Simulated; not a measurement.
# Br2O2Sc2, revPBE0: a self-consistent calculation at fixed positions

Program: an electronic-structure code (development build), plane waves with its own PAW datasets. The cell matches entry 2206575 of the Crystallography Open Database, at 1.010 times its volume per atom.

## Input

Lengths are in Å, energies in eV and positions fractional. Keys for the starting density, mixing and convergence are left out.

```yaml
crystal:
  lattice:
    - [3.562602, 0.0, 0.0]
    - [0.0, 3.967778, 0.0]
    - [0.0, 0.0, 8.729654]
  atoms:
    - { symbol: Br, position: [0.25, 0.25, 0.16758] }
    - { symbol: Br, position: [0.75, 0.75, 0.83242] }
    - { symbol: O, position: [0.75, 0.75, 0.4679] }
    - { symbol: O, position: [0.25, 0.25, 0.5321] }
    - { symbol: Sc, position: [0.75, 0.25, 0.39341] }
    - { symbol: Sc, position: [0.25, 0.75, 0.60659] }
kpoints:
  mp_grid: { grid: [3, 3, 1], shift: [0, 0, 0] }
magnetization:
  spin_polarized: false
scf:
  occupations: { method: fermi_dirac }
hamiltonian:
  pseudopotentials: { kind: paw }
  xc: revpbe0
basis:
  ecutwfc: 420
```

## Result

The hybrid ran on the mesh above. Its free energy and density were then corrected to a 5×5×2 mesh, by adding the change that a revPBE run showed between the two meshes.

- Free energy: -11002.7592 eV per cell, -1833.7932 eV per atom (its zero depends on the PAW datasets)
- Valence electrons: 48
- k-points at the start of the run: 4
- Spin: not polarised

Electrons near each atom are the smooth valence density's integral over a sphere (radii in Å: Br 1.40, O 0.95, Sc 1.40). The spheres may overlap, only waves up to 11 Å⁻¹ are summed, and the values aren't ionic charges.

| Atom | Electrons |
|---|---|
| Br 1 | 6.17 |
| Br 2 | 6.17 |
| O 3 | 5.80 |
| O 4 | 5.80 |
| Sc 5 | 9.76 |
| Sc 6 | 9.76 |

Long-wave Fourier components of the smooth valence density, as the integral over the cell of the density times exp(-iG·r), in electrons:

| h k l | d, Å | Re | Im |
|---|---|---|---|
| 0 0 1 | 8.730 | -20.8 | 0.00 |
| 0 0 2 | 4.365 | 8.71 | 0.00 |
| 0 1 1 | 3.612 | -13.5 | 0.00 |
| 0 1 -1 | 3.612 | 13.5 | 0.00 |
| 1 0 1 | 3.299 | 4.24 | 0.00 |
| 1 0 -1 | 3.299 | -4.24 | 0.00 |
| 0 1 2 | 2.936 | 3.77 | 0.00 |
| 0 1 -2 | 2.936 | -3.77 | 0.00 |
| 0 0 3 | 2.910 | -7.76 | 0.00 |
| 1 0 2 | 2.760 | -18.8 | 0.00 |
| 1 0 -2 | 2.760 | 18.8 | 0.00 |
| 1 1 0 | 2.651 | -1.61 | 0.00 |
| 1 -1 0 | 2.651 | 1.61 | 0.00 |
| 1 1 1 | 2.537 | -2.36 | 0.00 |

This state isn't known to be the ground state.
